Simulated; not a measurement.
# BYbCu3, PBE +U: a self-consistent calculation at fixed positions

Program: an electronic-structure code (development build), plane waves with its own PAW datasets. The cell is a known structure type with other elements put in, at an estimated volume. It was generated, and needn't be a real material.

## Input

Lengths are in Å, energies in eV and positions fractional. Keys for the starting density, mixing and convergence are left out.

```yaml
crystal:
  lattice:
    - [4.10681225, 0.0, 0.0]
    - [0.0, 4.10681225, 0.0]
    - [0.0, 0.0, 4.10681225]
  atoms:
    - { symbol: B, position: [0.5, 0.5, 0.5] }
    - { symbol: Yb, position: [0.0, 0.0, 0.0] }
    - { symbol: Cu, position: [0.0, 0.5, 0.5] }
    - { symbol: Cu, position: [0.5, 0.0, 0.5] }
    - { symbol: Cu, position: [0.5, 0.5, 0.0] }
kpoints:
  mp_grid: { grid: [5, 5, 5], shift: [0.0, 0.0, 0.0] }
magnetization:
  spin_polarized: true
scf:
  occupations: { method: gaussian, width: 0.2116 }
hamiltonian:
  pseudopotentials: { kind: paw }
  xc: pbe
  hubbard:
    projectors: all-electron-ortho-atomic
    sites:
      - { species: Cu, l: d, u: 4.87, j: 0.8 }
      - { species: Yb, l: f, u: 5.98, j: 0.94 }
basis:
  ecutwfc: 420
```

## Result

- Free energy: -33824.4434 eV per cell, -6764.8887 eV per atom (its zero depends on the PAW datasets)
- Energy extrapolated to zero smearing: -33824.4196 eV per cell
- Valence electrons: 84
- k-points at the start of the run: 10
- Spin: collinear, with every site's spin moment under 0.01 μB

Electrons near each atom are the smooth valence density's integral over a sphere (radii in Å: B 1.15, Yb 1.40, Cu 1.40). The spheres may overlap, only waves up to 11 Å⁻¹ are summed, and the values aren't ionic charges.

| Atom | Electrons |
|---|---|
| B 1 | 3.11 |
| Yb 2 | 22.17 |
| Cu 3 | 18.81 |
| Cu 4 | 18.81 |
| Cu 5 | 18.81 |

Long-wave Fourier components of the smooth valence density, as its integral over the cell times exp(-iG·r), in electrons:

| h k l | d, Å | Re | Im |
|---|---|---|---|
| 0 0 1 | 4.107 | 0.81 | 0.00 |
| 0 1 0 | 4.107 | 0.81 | 0.00 |
| 1 0 0 | 4.107 | 0.81 | 0.00 |
| 0 1 1 | 2.904 | 3.17 | 0.00 |
| 0 1 -1 | 2.904 | 3.17 | 0.00 |
| 1 0 1 | 2.904 | 3.17 | 0.00 |
| 1 0 -1 | 2.904 | 3.17 | 0.00 |
| 1 1 0 | 2.904 | 3.17 | 0.00 |
| 1 -1 0 | 2.904 | 3.17 | 0.00 |
| 1 1 1 | 2.371 | 51.7 | 0.00 |
| 1 1 -1 | 2.371 | 51.7 | 0.00 |
| 1 -1 1 | 2.371 | 51.7 | 0.00 |
| 1 -1 -1 | 2.371 | 51.7 | 0.00 |
| 0 0 2 | 2.053 | 47.6 | 0.00 |

This state isn't known to be the ground state.
